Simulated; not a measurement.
# Na2Br2Pt, PBE: a self-consistent calculation at fixed positions

Program: an electronic-structure code (development build), plane waves with its own PAW datasets. The cell is a known structure type with other elements put in, then strained and with its atoms displaced. It was generated, and needn't be a real material.

## Input

Lengths are in Å, energies in eV and positions fractional. Keys for the starting density, mixing and convergence are left out.

```yaml
crystal:
  lattice:
    - [-0.029413, 3.797033, 0.025373]
    - [5.549519, -0.043237, 0.179008]
    - [2.572885, 1.837899, -5.701872]
  atoms:
    - { symbol: Na, position: [0.356722, 0.309182, 0.383743] }
    - { symbol: Na, position: [0.67281, 0.679805, 0.642608] }
    - { symbol: Br, position: [0.347186, 0.86409, 0.316444] }
    - { symbol: Br, position: [0.683791, 0.15301, 0.727589] }
    - { symbol: Pt, position: [0.926, 0.005708, 0.993856] }
kpoints:
  mp_grid: { grid: [5, 4, 3], shift: [0.5, 0.0, 0.0] }
magnetization:
  spin_polarized: false
scf:
  occupations: { method: fermi_dirac }
  lower_state_search: "off"
hamiltonian:
  pseudopotentials: { kind: paw }
  xc: pbe
basis:
  ecutwfc: 420
```

## Result

- Free energy: -21062.8737 eV per cell, -4212.5747 eV per atom (its zero depends on the PAW datasets)
- Energy extrapolated to zero smearing: -21062.8635 eV per cell
- Valence electrons: 50
- k-points at the start of the run: 31
- Spin: not polarised

Electrons near each atom are the smooth valence density's integral over a sphere (radii in Å: Na 1.40, Br 1.40, Pt 1.40). The spheres may overlap, only waves up to 11 Å⁻¹ are summed, and the values aren't ionic charges.

| Atom | Electrons |
|---|---|
| Na 1 | 8.33 |
| Na 2 | 8.35 |
| Br 3 | 6.27 |
| Br 4 | 6.73 |
| Pt 5 | 17.31 |

Long-wave Fourier components of the smooth valence density, as its integral over the cell times exp(-iG·r), in electrons:

| h k l | d, Å | Re | Im |
|---|---|---|---|
| 0 0 1 | 5.795 | 1.57 | 1.98 |
| 0 1 0 | 5.129 | 15.3 | -1.09 |
| 0 1 1 | 4.877 | 14.5 | -0.81 |
| 1 0 0 | 3.623 | -0.01 | 6.76 |
| 1 0 1 | 3.593 | 2.74 | 7.98 |
| 0 1 -1 | 3.269 | 18.3 | 0.09 |
| 1 -1 0 | 3.156 | 17.1 | 4.06 |
| 1 1 1 | 3.108 | 17.4 | 4.97 |
| 0 1 2 | 3.077 | 18.3 | 0.70 |
| 0 0 2 | 2.897 | 5.64 | 2.20 |
| 1 -1 1 | 2.801 | -0.61 | 7.38 |
| 1 1 0 | 2.795 | 4.01 | 4.33 |
| 0 2 1 | 2.770 | 27.4 | -1.66 |
| 1 -1 -1 | 2.743 | 3.83 | 4.94 |

This state isn't known to be the ground state.
